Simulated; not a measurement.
# O3PbTi, r2SCAN: a self-consistent calculation at fixed positions

Program: an electronic-structure code (development build), plane waves with its own PAW datasets. The cell is strained, with displaced atoms. It was generated, and needn't be a real material.

## Input

Lengths are in Å, energies in eV and positions fractional. Keys for the starting density, mixing and convergence are left out.

```yaml
crystal:
  lattice:
    - [4.04483836, 0.03144195, -0.01842005]
    - [0.03144195, 3.92289254, 0.03652912]
    - [-0.01950952, 0.03868967, 4.27950924]
  atoms:
    - { symbol: O, position: [0.49836427, 0.0093427, 0.61331473] }
    - { symbol: O, position: [0.00377337, 0.50617161, 0.60072212] }
    - { symbol: O, position: [0.49429973, 0.48721957, 0.148004] }
    - { symbol: Pb, position: [0.98986537, 0.01289906, 0.0078102] }
    - { symbol: Ti, position: [0.51029425, 0.49540002, 0.54432998] }
kpoints:
  mp_grid: { grid: [5, 5, 4], shift: [0.5, 0.0, 0.5] }
magnetization:
  spin_polarized: true
scf:
  occupations: { method: fermi_dirac }
hamiltonian:
  pseudopotentials: { kind: paw }
  xc: r2scan
basis:
  ecutwfc: 500
```

## Result

- Free energy: -16135.5824 eV per cell, -3227.1165 eV per atom (its zero depends on the PAW datasets)
- Energy extrapolated to zero smearing: -16135.5824 eV per cell
- Valence electrons: 44
- k-points at the start of the run: 50
- Spin: collinear, with every site's spin moment under 0.01 μB

Electrons near each atom are the smooth valence density's integral over a sphere (radii in Å: O 0.95, Pb 1.40, Ti 1.40). The spheres may overlap, only waves up to 11 Å⁻¹ are summed, and the values aren't ionic charges.

| Atom | Electrons |
|---|---|
| O 1 | 5.72 |
| O 2 | 5.69 |
| O 3 | 5.75 |
| Pb 4 | 11.75 |
| Ti 5 | 12.06 |

Long-wave Fourier components of the smooth valence density, as the integral over the cell of the density times exp(-iG·r), in electrons:

| h k l | d, Å | Re | Im |
|---|---|---|---|
| 0 0 1 | 4.279 | -3.94 | 4.27 |
| 1 0 0 | 4.044 | -4.34 | 0.80 |
| 0 1 0 | 3.922 | -4.35 | -1.52 |
| 1 0 -1 | 2.953 | 11.3 | -0.98 |
| 1 0 1 | 2.926 | 10.9 | 1.06 |
| 0 1 1 | 2.918 | 11.3 | 1.03 |
| 0 1 -1 | 2.865 | 11.5 | -2.06 |
| 1 1 0 | 2.838 | 9.44 | 0.64 |
| 1 -1 0 | 2.793 | 9.22 | -0.21 |
| 1 1 1 | 2.373 | 8.24 | -6.34 |
| 1 -1 -1 | 2.360 | 7.75 | 7.84 |
| 1 1 -1 | 2.358 | 7.89 | 6.37 |
| 1 -1 1 | 2.318 | 8.07 | -4.79 |
| 0 0 2 | 2.139 | 9.69 | -12.9 |

This state isn't known to be the ground state.
